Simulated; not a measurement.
# P2Mn4, revPBE0: a self-consistent calculation at fixed positions

Program: an electronic-structure code (development build), plane waves with its own PAW datasets. The cell is a known structure type with other elements put in, at an estimated volume. It was generated, and needn't be a real material.

## Input

Lengths are in Å, energies in eV and positions fractional. Keys for the starting density, mixing and convergence are left out.

```yaml
crystal:
  lattice:
    - [0.0, 3.52034, 3.52034]
    - [3.52034, 0.0, 3.52034]
    - [3.52034, 3.52034, 0.0]
  atoms:
    - { symbol: P, position: [0.0, 0.0, 0.0] }
    - { symbol: P, position: [0.25, 0.25, 0.25] }
    - { symbol: Mn, position: [0.625, 0.625, 0.625] }
    - { symbol: Mn, position: [0.125, 0.625, 0.625] }
    - { symbol: Mn, position: [0.625, 0.625, 0.125] }
    - { symbol: Mn, position: [0.625, 0.125, 0.625] }
kpoints:
  mp_grid: { grid: [3, 3, 3], shift: [0, 0, 0] }
magnetization:
  spin_polarized: false
scf:
  occupations: { method: gaussian, width: 0.1533 }
hamiltonian:
  pseudopotentials: { kind: paw }
  xc: revpbe0
basis:
  ecutwfc: 420
```

## Result

The hybrid ran on the mesh above. Its free energy and density were then corrected to a 5×5×5 mesh, by adding the change that a revPBE run showed between the two meshes.

- Free energy: -17105.8290 eV per cell, -2850.9715 eV per atom (its zero depends on the PAW datasets)
- Valence electrons: 70
- k-points at the start of the run: 4
- Spin: not polarised

Electrons near each atom are the smooth valence density's integral over a sphere (radii in Å: P 1.39, Mn 1.40). The spheres may overlap, only waves up to 11 Å⁻¹ are summed, and the values aren't ionic charges.

| Atom | Electrons |
|---|---|
| P 1 | 4.18 |
| P 2 | 4.18 |
| Mn 3 | 14.64 |
| Mn 4 | 14.64 |
| Mn 5 | 14.64 |
| Mn 6 | 14.64 |

Long-wave Fourier components of the smooth valence density, as its integral over the cell times exp(-iG·r), in electrons:

| h k l | d, Å | Re | Im |
|---|---|---|---|
| 0 0 1 | 4.065 | -14.3 | 14.3 |
| 0 1 0 | 4.065 | -14.3 | 14.3 |
| 1 0 0 | 4.065 | -14.3 | 14.3 |
| 1 1 1 | 4.065 | -14.3 | -14.3 |
| 1 2 1 | 2.489 | 2.07 | 0.00 |
| 2 1 1 | 2.489 | 2.07 | 0.00 |
| 0 1 -1 | 2.489 | 2.07 | 0.00 |
| 1 0 -1 | 2.489 | 2.07 | 0.00 |
| 1 1 2 | 2.489 | 2.07 | 0.00 |
| 1 -1 0 | 2.489 | 2.07 | 0.00 |
| 0 2 1 | 2.123 | 11.6 | 11.6 |
| 1 2 2 | 2.123 | 11.6 | -11.6 |
| 2 0 1 | 2.123 | 11.6 | 11.6 |
| 2 1 2 | 2.123 | 11.6 | -11.6 |

This state isn't known to be the ground state.
